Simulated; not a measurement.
# Ba2Al2Ge2H2, r2SCAN: a self-consistent calculation at fixed positions

Program: an electronic-structure code (development build), plane waves with its own PAW datasets. The cell is strained, with displaced atoms. It was generated, and needn't be a real material.

## Input

Lengths are in Å, energies in eV and positions fractional. Keys for the starting density, mixing and convergence are left out.

```yaml
crystal:
  lattice:
    - [2.139735, 3.731075, -5.136453]
    - [-2.165378, 3.744084, -0.001295]
    - [2.14175, 3.728647, 5.13554]
  atoms:
    - { symbol: Ba, position: [0.007675, 0.995514, 0.962924] }
    - { symbol: Ba, position: [0.50718, 0.037563, 0.497802] }
    - { symbol: Al, position: [0.08681, 0.69995, 0.589306] }
    - { symbol: Al, position: [0.544102, 0.674176, 0.125329] }
    - { symbol: Ge, position: [0.441337, 0.317393, 0.868125] }
    - { symbol: Ge, position: [0.930213, 0.322463, 0.407949] }
    - { symbol: H, position: [0.370425, 0.692879, 0.271676] }
    - { symbol: H, position: [0.895644, 0.656261, 0.761253] }
kpoints:
  mp_grid: { grid: [3, 5, 3], shift: [0.5, 0.5, 0.5] }
magnetization:
  spin_polarized: false
scf:
  occupations: { method: fermi_dirac, width: 0.1035 }
  lower_state_search: "off"
hamiltonian:
  pseudopotentials: { kind: paw }
  xc: r2scan
basis:
  ecutwfc: 500
```

## Result

- Free energy: -21651.5885 eV per cell, -2706.4486 eV per atom (its zero depends on the PAW datasets)
- Energy extrapolated to zero smearing: -21651.5878 eV per cell
- Valence electrons: 56
- k-points at the start of the run: 23
- Spin: not polarised

Electrons near each atom are the smooth valence density's integral over a sphere (radii in Å: Ba 1.40, Al 1.40, Ge 1.40, H 0.66). The spheres may overlap, only waves up to 11 Å⁻¹ are summed, and the values aren't ionic charges.

| Atom | Electrons |
|---|---|
| Ba 1 | 7.43 |
| Ba 2 | 7.42 |
| Al 3 | 2.24 |
| Al 4 | 2.20 |
| Ge 5 | 13.11 |
| Ge 6 | 13.13 |
| H 7 | 0.73 |
| H 8 | 0.69 |

Long-wave Fourier components of the smooth valence density, as its integral over the cell times exp(-iG·r), in electrons:

| h k l | d, Å | Re | Im |
|---|---|---|---|
| 0 0 1 | 6.026 | -2.56 | 3.71 |
| 1 0 0 | 6.026 | -0.41 | 0.22 |
| 1 0 -1 | 5.136 | -11.9 | 2.82 |
| 1 1 0 | 3.987 | 1.12 | 1.24 |
| 0 1 1 | 3.985 | 3.14 | 3.06 |
| 0 1 0 | 3.742 | -1.44 | -17.6 |
| 1 1 1 | 3.737 | -6.22 | 13.8 |
| 1 0 1 | 3.720 | -2.26 | -15.7 |
| 1 0 -2 | 3.111 | 4.36 | 1.40 |
| 2 0 -1 | 3.110 | 0.24 | -4.48 |
| 1 1 -1 | 3.025 | 20.7 | 13.2 |
| 1 -1 -1 | 3.023 | 8.06 | -19.1 |
| 2 1 0 | 3.022 | 12.7 | -19.2 |
| 0 1 2 | 3.021 | 23.2 | -10.7 |

This state isn't known to be the ground state.
